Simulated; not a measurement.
# Ir3Hg, LDA: a self-consistent calculation at fixed positions

Program: an electronic-structure code (development build), plane waves with its own PAW datasets. The cell is a known structure type with other elements put in, then strained and with its atoms displaced. It was generated, and needn't be a real material.

## Input

Lengths are in Å, energies in eV and positions fractional. Keys for the starting density, mixing and convergence are left out.

```yaml
crystal:
  lattice:
    - [3.844645, 0.10811, -0.013237]
    - [0.10811, 4.028358, 0.017091]
    - [-0.013237, 0.017091, 3.995613]
  atoms:
    - { symbol: Ir, position: [0.993359, 0.513604, 0.497158] }
    - { symbol: Ir, position: [0.482651, 0.000526, 0.504751] }
    - { symbol: Ir, position: [0.470141, 0.462022, 0.990704] }
    - { symbol: Hg, position: [0.002298, 0.992128, 0.986169] }
kpoints:
  mp_grid: { grid: [5, 5, 5], shift: [0.5, 0.5, 0.5] }
magnetization:
  spin_polarized: false
scf:
  occupations: { method: gaussian, width: 0.1995 }
  lower_state_search: "off"
hamiltonian:
  pseudopotentials: { kind: paw }
  xc: lda
basis:
  ecutwfc: 420
```

## Result

- Free energy: -48510.2651 eV per cell, -12127.5663 eV per atom (its zero depends on the PAW datasets)
- Energy extrapolated to zero smearing: -48510.2206 eV per cell
- Valence electrons: 71
- k-points at the start of the run: 63
- Spin: not polarised

Electrons near each atom are the smooth valence density's integral over a sphere (radii in Å: Ir 1.40, Hg 1.40). The spheres may overlap, only waves up to 11 Å⁻¹ are summed, and the values aren't ionic charges.

| Atom | Electrons |
|---|---|
| Ir 1 | 16.01 |
| Ir 2 | 16.03 |
| Ir 3 | 16.04 |
| Hg 4 | 19.02 |

Long-wave Fourier components of the smooth valence density, as its integral over the cell times exp(-iG·r), in electrons:

| h k l | d, Å | Re | Im |
|---|---|---|---|
| 0 1 0 | 4.024 | 3.07 | -1.18 |
| 0 0 1 | 3.995 | 2.62 | 2.18 |
| 1 0 0 | 3.840 | 2.94 | -3.28 |
| 1 1 0 | 2.858 | 1.70 | 3.76 |
| 0 1 1 | 2.848 | 2.78 | -1.47 |
| 0 1 -1 | 2.823 | 2.59 | -3.33 |
| 1 0 -1 | 2.779 | 2.42 | -1.30 |
| 1 0 1 | 2.759 | 2.72 | -1.20 |
| 1 -1 0 | 2.705 | 2.57 | -3.31 |
| 1 1 1 | 2.325 | 30.4 | 4.91 |
| 1 1 -1 | 2.323 | 30.7 | 2.65 |
| 1 -1 -1 | 2.251 | 29.7 | -0.40 |
| 1 -1 1 | 2.228 | 29.4 | 1.80 |
| 0 2 0 | 2.012 | 24.3 | 2.38 |

This state isn't known to be the ground state.
